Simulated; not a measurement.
# Ru2Ge4, a composed functional: a self-consistent calculation at fixed positions

Program: an electronic-structure code (development build), plane waves with its own PAW datasets. The system is an isolated atom, molecule or cluster in a periodic box.

## Input

Lengths are in Å, energies in eV and positions fractional. Keys for the starting density, mixing and convergence are left out.

```yaml
crystal:
  lattice:
    - [11.300738, 0.0, 0.0]
    - [0.0, 11.300738, 0.0]
    - [0.0, 0.0, 11.300738]
  atoms:
    - { symbol: Ru, position: [0.5, 0.5, 0.5], spin: 0.3 }
    - { symbol: Ge, position: [0.683812723, 0.5, 0.607140246], spin: 0.3 }
    - { symbol: Ge, position: [0.5, 0.316187277, 0.392859754], spin: 0.3 }
    - { symbol: Ge, position: [0.316187277, 0.5, 0.607140246], spin: 0.3 }
    - { symbol: Ru, position: [0.316187277, 0.316187277, 0.5], spin: 0.3 }
    - { symbol: Ge, position: [0.5, 0.683812723, 0.392859754], spin: 0.3 }
kpoints:
  mp_grid: { grid: [1, 1, 1], shift: [0.0, 0.0, 0.0] }
magnetization:
  spin_polarized: true
scf:
  occupations: { method: fermi_dirac, width: 0.0508 }
  lower_state_search: "off"
hamiltonian:
  pseudopotentials: { kind: paw }
  xc: { exchange: r2scan, correlation: pbesol }
basis:
  ecutwfc: 500
```

## Result

- Free energy: -29018.3748 eV per cell, -4836.3958 eV per atom (its zero depends on the PAW datasets)
- Valence electrons: 88
- Spin: collinear
- Total spin moment of the cell: about 4.0 μB

Electrons near each atom are the smooth valence density's integral over a sphere (radii in Å: Ru 1.40, Ge 1.40). The spheres may overlap, only waves up to 11 Å⁻¹ are summed, and the values aren't ionic charges. The spin moments are the program's own, from other spheres that don't overlap.

| Atom | Electrons | Spin moment, μB |
|---|---|---|
| Ru 1 | 15.22 | -0.11 |
| Ge 2 | 12.57 | 0.13 |
| Ge 3 | 12.85 | 0.09 |
| Ge 4 | 12.85 | 0.09 |
| Ru 5 | 14.88 | 1.65 |
| Ge 6 | 12.57 | 0.13 |

Long-wave Fourier components of the smooth valence density, as its integral over the cell times exp(-iG·r), in electrons:

| h k l | d, Å | Re | Im |
|---|---|---|---|
| 0 0 1 | 11.301 | -73.0 | 0.00 |
| 0 1 0 | 11.301 | -59.7 | -14.0 |
| 1 0 0 | 11.301 | -59.7 | -14.0 |
| 0 1 1 | 7.991 | 49.6 | 3.66 |
| 0 1 -1 | 7.991 | 49.7 | 23.2 |
| 1 0 1 | 7.991 | 49.7 | 23.2 |
| 1 0 -1 | 7.991 | 49.6 | 3.66 |
| 1 1 0 | 7.991 | 26.2 | 11.1 |
| 1 -1 0 | 7.991 | 50.6 | 0.00 |
| 1 1 1 | 6.524 | -20.9 | -10.7 |
| 1 1 -1 | 6.524 | -20.9 | -10.7 |
| 1 -1 1 | 6.524 | -44.5 | 0.00 |
| 1 -1 -1 | 6.524 | -44.4 | 0.00 |
| 0 0 2 | 5.650 | 38.2 | 0.00 |

This state isn't known to be the ground state.
